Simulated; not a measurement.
# Ti2B2, PBEsol: a self-consistent calculation at fixed positions

Program: an electronic-structure code (development build), plane waves with its own PAW datasets. The cell is a known structure type with other elements put in, at an estimated volume. It was generated, and needn't be a real material.

## Input

Lengths are in Å, energies in eV and positions fractional. Keys for the starting density, mixing and convergence are left out.

```yaml
crystal:
  lattice:
    - [3.05299323, 0.0, 0.0]
    - [1.52649612, -4.04015118, 0.0]
    - [0.0, 0.0, -3.01494568]
  atoms:
    - { symbol: Ti, position: [0.1445, 0.711, 0.75], spin: 1, spin_axis: [1.0, 0.0, 0.0] }
    - { symbol: Ti, position: [0.8555, 0.289, 0.25], spin: 1, spin_axis: [1.0, 0.0, 0.0] }
    - { symbol: B, position: [0.435, 0.13, 0.75] }
    - { symbol: B, position: [0.565, 0.87, 0.25] }
kpoints:
  mp_grid: { grid: [6, 5, 6], shift: [0.5, 0.0, 0.0] }
magnetization:
  noncollinear: true
  spin_orbit: false
  spin_spiral: { q: [0.0, 0.0, 0.0] }
scf:
  occupations: { method: fermi_dirac }
hamiltonian:
  pseudopotentials: { kind: paw }
  xc: pbesol
basis:
  ecutwfc: 420
```

## Result

- Free energy: -5256.2389 eV per cell, -1314.0597 eV per atom (its zero depends on the PAW datasets)
- Energy extrapolated to zero smearing: -5256.2069 eV per cell
- Valence electrons: 30
- k-points at the start of the run: 60
- Spin: spinor wavefunctions, with every site's spin moment under 0.01 μB

Electrons near each atom are the smooth valence density's integral over a sphere (radii in Å: Ti 1.40, B 1.15). The spheres may overlap, only waves up to 11 Å⁻¹ are summed, and the values aren't ionic charges.

| Atom | Electrons |
|---|---|
| Ti 1 | 11.71 |
| Ti 2 | 11.71 |
| B 3 | 3.39 |
| B 4 | 3.39 |

Long-wave Fourier components of the smooth valence density, as the integral over the cell of the density times exp(-iG·r), in electrons:

| h k l | d, Å | Re | Im |
|---|---|---|---|
| 0 1 0 | 4.040 | -1.62 | 0.00 |
| 1 0 0 | 2.856 | 6.27 | 0.00 |
| 1 1 0 | 2.856 | 6.27 | 0.00 |
| 0 1 1 | 2.416 | -10.2 | 0.00 |
| 0 1 -1 | 2.416 | 10.2 | 0.00 |
| 1 0 1 | 2.073 | 8.39 | 0.00 |
| 1 0 -1 | 2.073 | -8.39 | 0.00 |
| 1 1 1 | 2.073 | -8.39 | 0.00 |
| 1 1 -1 | 2.073 | 8.39 | 0.00 |
| 0 2 0 | 2.020 | -8.70 | 0.00 |
| 1 2 0 | 2.020 | -9.18 | 0.00 |
| 1 -1 0 | 2.020 | -9.18 | 0.00 |
| 0 2 1 | 1.678 | 3.85 | 0.00 |
| 0 2 -1 | 1.678 | -3.85 | 0.00 |

This state isn't known to be the ground state.
